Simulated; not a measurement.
# K8F7O, PBEsol: a self-consistent calculation at fixed positions

Program: an electronic-structure code (development build), plane waves with its own PAW datasets. The cell is a crystal's, with a point defect. It was generated, and needn't be a real material.

## Input

Lengths are in Å, energies in eV and positions fractional. Keys for the starting density, mixing and convergence are left out.

```yaml
crystal:
  lattice:
    - [0.0, 5.35650253, 5.35650253]
    - [5.35650253, 0.0, 5.35650253]
    - [5.35650253, 5.35650253, 0.0]
  atoms:
    - { symbol: K, position: [0.0, 0.0, 0.0] }
    - { symbol: K, position: [0.997872999, 0.997872999, 0.502127001] }
    - { symbol: K, position: [0.997872999, 0.502127001, 0.997872999] }
    - { symbol: K, position: [0.997872999, 0.502127001, 0.502127001] }
    - { symbol: K, position: [0.502127001, 0.997872999, 0.997872999] }
    - { symbol: K, position: [0.502127001, 0.997872999, 0.502127001] }
    - { symbol: K, position: [0.502127001, 0.502127001, 0.997872999] }
    - { symbol: K, position: [0.5, 0.5, 0.5] }
    - { symbol: F, position: [0.25, 0.25, 0.25] }
    - { symbol: F, position: [0.25, 0.25, 0.75] }
    - { symbol: F, position: [0.25, 0.75, 0.25] }
    - { symbol: F, position: [0.25, 0.75, 0.75] }
    - { symbol: F, position: [0.75, 0.25, 0.25] }
    - { symbol: F, position: [0.75, 0.25, 0.75] }
    - { symbol: F, position: [0.75, 0.75, 0.25] }
    - { symbol: O, position: [0.75, 0.75, 0.75], spin: 1.0 }
kpoints:
  mp_grid: { grid: [3, 3, 3], shift: [0.0, 0.0, 0.0] }
magnetization:
  spin_polarized: true
scf:
  occupations: { method: fermi_dirac, width: 0.0161 }
hamiltonian:
  pseudopotentials: { kind: paw }
  xc: pbesol
basis:
  ecutwfc: 420
```

## Result

- Free energy: -18309.0187 eV per cell, -1144.3137 eV per atom (its zero depends on the PAW datasets)
- Energy extrapolated to zero smearing: -18309.0187 eV per cell
- Valence electrons: 127
- k-points at the start of the run: 14 (the crystal's symmetry wasn't imposed)
- Spin: collinear
- Total spin moment of the cell: about 1.0 μB

Electrons near each atom are the smooth valence density's integral over a sphere (radii in Å: K 1.40, F 0.96, O 0.95). The spheres may overlap, only waves up to 11 Å⁻¹ are summed, and the values aren't ionic charges. The spin moments are the program's own, from other spheres that don't overlap.

| Atom | Electrons | Spin moment, μB |
|---|---|---|
| K 1 | 7.87 | 0.00 |
| K 2 | 7.87 | 0.01 |
| K 3 | 7.88 | 0.00 |
| K 4 | 7.87 | 0.01 |
| K 5 | 7.87 | 0.01 |
| K 6 | 7.88 | 0.00 |
| K 7 | 7.87 | 0.01 |
| K 8 | 7.87 | 0.00 |
| F 9 | 6.67 | 0.01 |
| F 10 | 6.67 | 0.00 |
| F 11 | 6.67 | 0.00 |
| F 12 | 6.67 | 0.00 |
| F 13 | 6.67 | 0.00 |
| F 14 | 6.67 | 0.00 |
| F 15 | 6.67 | 0.00 |
| O 16 | 5.37 | 0.90 |

Long-wave Fourier components of the smooth valence density, as its integral over the cell times exp(-iG·r), in electrons:

| h k l | d, Å | Re | Im |
|---|---|---|---|
| 0 0 1 | 6.185 | 0.00 | -0.43 |
| 0 1 0 | 6.185 | 0.00 | -0.49 |
| 1 0 0 | 6.185 | 0.00 | -0.43 |
| 1 1 1 | 6.185 | 0.00 | 0.49 |
| 0 1 1 | 5.356 | 1.04 | 0.00 |
| 1 0 1 | 5.356 | 1.12 | 0.00 |
| 1 1 0 | 5.356 | 1.04 | 0.00 |
| 0 1 -1 | 3.788 | -1.12 | 0.00 |
| 1 0 -1 | 3.788 | -0.92 | 0.00 |
| 1 1 2 | 3.788 | -1.12 | 0.00 |
| 1 2 1 | 3.788 | -1.19 | 0.00 |
| 1 -1 0 | 3.788 | -1.12 | 0.00 |
| 2 1 1 | 3.788 | -1.12 | 0.00 |
| 1 1 -1 | 3.230 | 0.00 | -1.15 |

This state isn't known to be the ground state.
